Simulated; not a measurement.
# Na2WSO4F, a composed functional: a self-consistent calculation at fixed positions

Program: an electronic-structure code (development build), plane waves with its own PAW datasets. The cell is a crystal's, with a point defect. It was generated, and needn't be a real material.

## Input

Lengths are in Å, energies in eV and positions fractional. Keys for the starting density, mixing and convergence are left out.

```yaml
crystal:
  lattice:
    - [4.937661, 0.001327, -0.010281]
    - [-0.153773, 4.923727, 0.027888]
    - [-0.165413, -0.13217, 4.846876]
  atoms:
    - { symbol: Na, position: [0.48503, 0.493728, 0.00187] }
    - { symbol: W, position: [0.015615, 0.509083, 0.487653] }
    - { symbol: Na, position: [0.497185, 0.009656, 0.492244] }
    - { symbol: S, position: [0.50562, 0.494937, 0.493124] }
    - { symbol: O, position: [0.323424, 0.315675, 0.311934] }
    - { symbol: O, position: [0.673081, 0.648123, 0.326443] }
    - { symbol: O, position: [0.309572, 0.659342, 0.670467] }
    - { symbol: O, position: [0.675658, 0.33938, 0.679349] }
    - { symbol: F, position: [0.010876, 0.99804, 0.99958] }
kpoints:
  mp_grid: { grid: [4, 4, 4], shift: [0.0, 0.5, 0.0] }
magnetization:
  spin_polarized: false
scf:
  occupations: { method: fermi_dirac, width: 0.0619 }
  lower_state_search: "off"
hamiltonian:
  pseudopotentials: { kind: paw }
  xc: { exchange: { rpbe: 0.66, pbe: 0.34 }, correlation: lyp }
basis:
  ecutwfc: 420
```

## Result

- Free energy: -17337.8373 eV per cell, -1926.4264 eV per atom (its zero depends on the PAW datasets)
- Energy extrapolated to zero smearing: -17337.7993 eV per cell
- Valence electrons: 69
- k-points at the start of the run: 32
- Spin: not polarised

Electrons near each atom are the smooth valence density's integral over a sphere (radii in Å: Na 1.40, W 1.40, S 1.32, O 0.95, F 0.96). The spheres may overlap, only waves up to 11 Å⁻¹ are summed, and the values aren't ionic charges.

| Atom | Electrons |
|---|---|
| Na 1 | 9.46 |
| W 2 | 13.30 |
| Na 3 | 9.07 |
| S 4 | 10.84 |
| O 5 | 6.07 |
| O 6 | 6.22 |
| O 7 | 6.08 |
| O 8 | 6.08 |
| F 9 | 6.61 |

Long-wave Fourier components of the smooth valence density, as its integral over the cell times exp(-iG·r), in electrons:

| h k l | d, Å | Re | Im |
|---|---|---|---|
| 1 0 0 | 4.932 | -11.1 | -2.59 |
| 0 1 0 | 4.923 | -19.2 | -0.89 |
| 0 0 1 | 4.847 | -17.3 | -1.64 |
| 1 -1 0 | 3.541 | 4.66 | -1.66 |
| 1 0 -1 | 3.522 | 4.35 | -0.55 |
| 0 1 -1 | 3.492 | 8.14 | -0.73 |
| 1 1 0 | 3.430 | 4.81 | 2.07 |
| 0 1 1 | 3.417 | 7.04 | -0.14 |
| 1 0 1 | 3.395 | 3.80 | 0.16 |
| 1 -1 -1 | 2.874 | 22.4 | 11.9 |
| 1 1 -1 | 2.855 | 21.7 | -12.9 |
| 1 -1 1 | 2.845 | 21.2 | -10.6 |
| 1 1 1 | 2.748 | 20.1 | 11.7 |
| 2 0 0 | 2.466 | 15.0 | -1.23 |

This state isn't known to be the ground state.
